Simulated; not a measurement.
# Bi2Li3La, RPBE: a self-consistent calculation at fixed positions

Program: an electronic-structure code (development build), plane waves with its own PAW datasets. The cell is a crystal's, with a point defect. It was generated, and needn't be a real material.

## Input

Lengths are in Å, energies in eV and positions fractional. Keys for the starting density, mixing and convergence are left out.

```yaml
crystal:
  lattice:
    - [4.870024, -0.171421, 0.124705]
    - [-2.583467, 4.087999, -0.094575]
    - [0.200099, -0.059701, 7.452013]
  atoms:
    - { symbol: Bi, position: [0.326392, 0.668078, 0.631701] }
    - { symbol: Li, position: [0.663229, 0.314784, 0.350762] }
    - { symbol: Li, position: [0.996911, 0.002849, 0.508024] }
    - { symbol: La, position: [0.997981, 0.985435, 0.010024] }
    - { symbol: Li, position: [0.363628, 0.684494, 0.264054] }
    - { symbol: Bi, position: [0.69035, 0.353132, 0.753113] }
kpoints:
  mp_grid: { grid: [5, 5, 3], shift: [0.5, 0.5, 0.0] }
magnetization:
  spin_polarized: false
scf:
  occupations: { method: fermi_dirac }
  lower_state_search: "off"
hamiltonian:
  pseudopotentials: { kind: paw }
  xc: rpbe
basis:
  ecutwfc: 420
```

## Result

- Free energy: -31699.4899 eV per cell, -5283.2483 eV per atom (its zero depends on the PAW datasets)
- Energy extrapolated to zero smearing: -31699.4138 eV per cell
- Valence electrons: 50
- k-points at the start of the run: 38
- Spin: not polarised

Electrons near each atom are the smooth valence density's integral over a sphere (radii in Å: Bi 1.40, Li 1.40, La 1.40). The spheres may overlap, only waves up to 11 Å⁻¹ are summed, and the values aren't ionic charges.

| Atom | Electrons |
|---|---|
| Bi 1 | 13.04 |
| Li 2 | 2.58 |
| Li 3 | 2.69 |
| La 4 | 8.19 |
| Li 5 | 2.70 |
| Bi 6 | 13.10 |

Long-wave Fourier components of the smooth valence density, as its integral over the cell times exp(-iG·r), in electrons:

| h k l | d, Å | Re | Im |
|---|---|---|---|
| 0 0 1 | 7.444 | -4.17 | 17.7 |
| 1 -1 0 | 4.288 | -5.06 | -0.41 |
| 1 0 0 | 4.023 | -2.94 | 0.80 |
| 0 1 0 | 3.994 | -4.88 | 1.24 |
| 1 -1 1 | 3.803 | 10.5 | -12.8 |
| 0 0 2 | 3.722 | -5.78 | -7.70 |
| 1 -1 -1 | 3.634 | 4.60 | 1.88 |
| 1 0 1 | 3.594 | 3.96 | 0.29 |
| 0 1 -1 | 3.539 | 4.69 | 3.56 |
| 0 1 1 | 3.500 | 8.22 | -11.8 |
| 1 0 -1 | 3.487 | 9.12 | 9.34 |
| 1 -1 2 | 2.887 | 18.4 | 6.81 |
| 1 0 2 | 2.783 | 1.65 | -3.64 |
| 0 1 -2 | 2.741 | 2.90 | 2.32 |

This state isn't known to be the ground state.
